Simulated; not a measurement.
# Bi2ScC2O8, r2SCAN: a self-consistent calculation at fixed positions

Program: an electronic-structure code (development build), plane waves with its own PAW datasets. The cell is a known structure type with other elements put in, at an estimated volume. It was generated, and needn't be a real material.

## Input

Lengths are in Å, energies in eV and positions fractional. Keys for the starting density, mixing and convergence are left out.

```yaml
crystal:
  lattice:
    - [0.0, 3.701953, 0.0]
    - [3.700677, 0.0, 0.0]
    - [1.850339, 1.850976, -10.655056]
  atoms:
    - { symbol: Bi, position: [0.69085, 0.69085, 0.6183] }
    - { symbol: Bi, position: [0.30915, 0.30915, 0.3817] }
    - { symbol: Sc, position: [0.5, 0.5, 0.0] }
    - { symbol: C, position: [0.9107, 0.9107, 0.1786] }
    - { symbol: C, position: [0.0893, 0.0893, 0.8214] }
    - { symbol: O, position: [0.2558, 0.7558, 0.4884] }
    - { symbol: O, position: [0.7442, 0.2442, 0.5116] }
    - { symbol: O, position: [0.6449, 0.9379, 0.1242] }
    - { symbol: O, position: [0.2309, 0.9379, 0.1242] }
    - { symbol: O, position: [0.3551, 0.0621, 0.8758] }
    - { symbol: O, position: [0.7691, 0.0621, 0.8758] }
    - { symbol: O, position: [0.8498, 0.8498, 0.3004] }
    - { symbol: O, position: [0.1502, 0.1502, 0.6996] }
kpoints:
  mp_grid: { grid: [5, 5, 2], shift: [0.0, 0.0, 0.0] }
magnetization:
  spin_polarized: false
scf:
  occupations: { method: fermi_dirac }
  lower_state_search: "off"
hamiltonian:
  pseudopotentials: { kind: paw }
  xc: r2scan
basis:
  ecutwfc: 500
```

## Result

- Free energy: -32001.8287 eV per cell, -2461.6791 eV per atom (its zero depends on the PAW datasets)
- Energy extrapolated to zero smearing: -32001.7782 eV per cell
- Valence electrons: 97
- k-points at the start of the run: 26
- Spin: not polarised

Electrons near each atom are the smooth valence density's integral over a sphere (radii in Å: Bi 1.40, Sc 1.40, C 1.06, O 0.95). The spheres may overlap, only waves up to 11 Å⁻¹ are summed, and the values aren't ionic charges.

| Atom | Electrons |
|---|---|
| Bi 1 | 12.75 |
| Bi 2 | 12.75 |
| Sc 3 | 9.42 |
| C 4 | 6.43 |
| C 5 | 6.43 |
| O 6 | 5.79 |
| O 7 | 5.79 |
| O 8 | 6.23 |
| O 9 | 6.23 |
| O 10 | 6.23 |
| O 11 | 6.23 |
| O 12 | 5.98 |
| O 13 | 5.98 |

Long-wave Fourier components of the smooth valence density, as its integral over the cell times exp(-iG·r), in electrons:

| h k l | d, Å | Re | Im |
|---|---|---|---|
| 0 0 1 | 10.655 | -5.76 | 0.00 |
| 0 0 2 | 5.327 | 9.23 | 0.00 |
| 1 0 0 | 3.647 | -9.07 | 0.00 |
| 1 0 1 | 3.647 | -9.07 | 0.00 |
| 0 1 0 | 3.646 | 14.5 | 0.00 |
| 0 1 1 | 3.646 | 14.5 | 0.00 |
| 0 0 3 | 3.552 | -1.15 | 0.00 |
| 1 0 2 | 3.283 | -1.51 | 0.00 |
| 1 0 -1 | 3.283 | -1.51 | 0.00 |
| 0 1 2 | 3.282 | 5.34 | 0.00 |
| 0 1 -1 | 3.282 | 5.34 | 0.00 |
| 1 0 3 | 2.795 | -23.0 | 0.00 |
| 1 0 -2 | 2.795 | -23.0 | 0.00 |
| 0 1 3 | 2.794 | -28.1 | 0.00 |

This state isn't known to be the ground state.
